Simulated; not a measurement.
# Ba2MnZrO6, PBE +U: a self-consistent calculation at fixed positions

Program: an electronic-structure code (development build), plane waves with its own PAW datasets. The cell is a known structure type with other elements put in, then strained and with its atoms displaced. It was generated, and needn't be a real material.

## Input

Lengths are in Å, energies in eV and positions fractional. Keys for the starting density, mixing and convergence are left out.

```yaml
crystal:
  lattice:
    - [0.026748, 4.237867, 4.233176]
    - [4.137637, 0.027395, 4.232529]
    - [4.126559, 4.226142, 0.038473]
  atoms:
    - { symbol: Ba, position: [0.234348, 0.264031, 0.236924] }
    - { symbol: Ba, position: [0.751826, 0.764777, 0.758178] }
    - { symbol: Mn, position: [0.522885, 0.498617, 0.477087] }
    - { symbol: Zr, position: [0.009313, 0.966083, 0.007381] }
    - { symbol: O, position: [0.739847, 0.247123, 0.237431] }
    - { symbol: O, position: [0.261551, 0.769531, 0.233466] }
    - { symbol: O, position: [0.269099, 0.742686, 0.752297] }
    - { symbol: O, position: [0.763431, 0.262017, 0.740989] }
    - { symbol: O, position: [0.247582, 0.269584, 0.732579] }
    - { symbol: O, position: [0.760707, 0.747746, 0.232975] }
kpoints:
  mp_grid: { grid: [4, 4, 4], shift: [0.0, 0.5, 0.5] }
magnetization:
  spin_polarized: true
scf:
  occupations: { method: fermi_dirac }
hamiltonian:
  pseudopotentials: { kind: paw }
  xc: pbe
  hubbard:
    projectors: all-electron-ortho-atomic
    sites:
      - { species: Mn, l: d, u_eff: 5.92 }
      - { species: O, l: p, u_eff: 0.0 }
    v: [{ species: [Mn, O], l: [d, p], v: 0.45, r_cut: 2.439 }]
basis:
  ecutwfc: 420
```

## Result

- Free energy: -23394.7716 eV per cell, -2339.4772 eV per atom (its zero depends on the PAW datasets)
- Energy extrapolated to zero smearing: -23394.7350 eV per cell
- Valence electrons: 83
- k-points at the start of the run: 32
- Spin: collinear
- Total spin moment of the cell: about 3.0 μB

Electrons near each atom are the smooth valence density's integral over a sphere (radii in Å: Ba 1.40, Mn 1.40, Zr 1.40, O 0.95). The spheres may overlap, only waves up to 11 Å⁻¹ are summed, and the values aren't ionic charges. The spin moments are the program's own, from other spheres that don't overlap.

| Atom | Electrons | Spin moment, μB |
|---|---|---|
| Ba 1 | 7.38 | 0.00 |
| Ba 2 | 7.38 | 0.00 |
| Mn 3 | 14.33 | 3.53 |
| Zr 4 | 10.61 | -0.01 |
| O 5 | 5.63 | -0.18 |
| O 6 | 5.66 | -0.11 |
| O 7 | 5.68 | -0.11 |
| O 8 | 5.60 | -0.21 |
| O 9 | 5.56 | -0.28 |
| O 10 | 5.72 | -0.07 |

Long-wave Fourier components of the smooth valence density, as its integral over the cell times exp(-iG·r), in electrons:

| h k l | d, Å | Re | Im |
|---|---|---|---|
| 1 1 1 | 4.865 | -4.30 | 0.90 |
| 0 1 0 | 4.824 | -4.67 | 1.72 |
| 1 0 0 | 4.824 | -3.54 | 1.30 |
| 0 0 1 | 4.806 | -2.13 | -2.11 |
| 1 0 1 | 4.218 | 19.2 | -0.59 |
| 1 1 0 | 4.213 | 19.0 | -0.82 |
| 0 1 1 | 4.119 | 19.1 | 3.61 |
| 2 1 1 | 2.995 | 13.5 | 0.66 |
| 0 1 -1 | 2.967 | 13.6 | 2.52 |
| 1 2 1 | 2.959 | 13.1 | -0.89 |
| 1 1 2 | 2.952 | 13.3 | 2.56 |
| 1 -1 0 | 2.941 | 13.0 | -1.62 |
| 1 0 -1 | 2.932 | 13.0 | -2.41 |
| 2 2 1 | 2.549 | -1.67 | 2.38 |

This state isn't known to be the ground state.
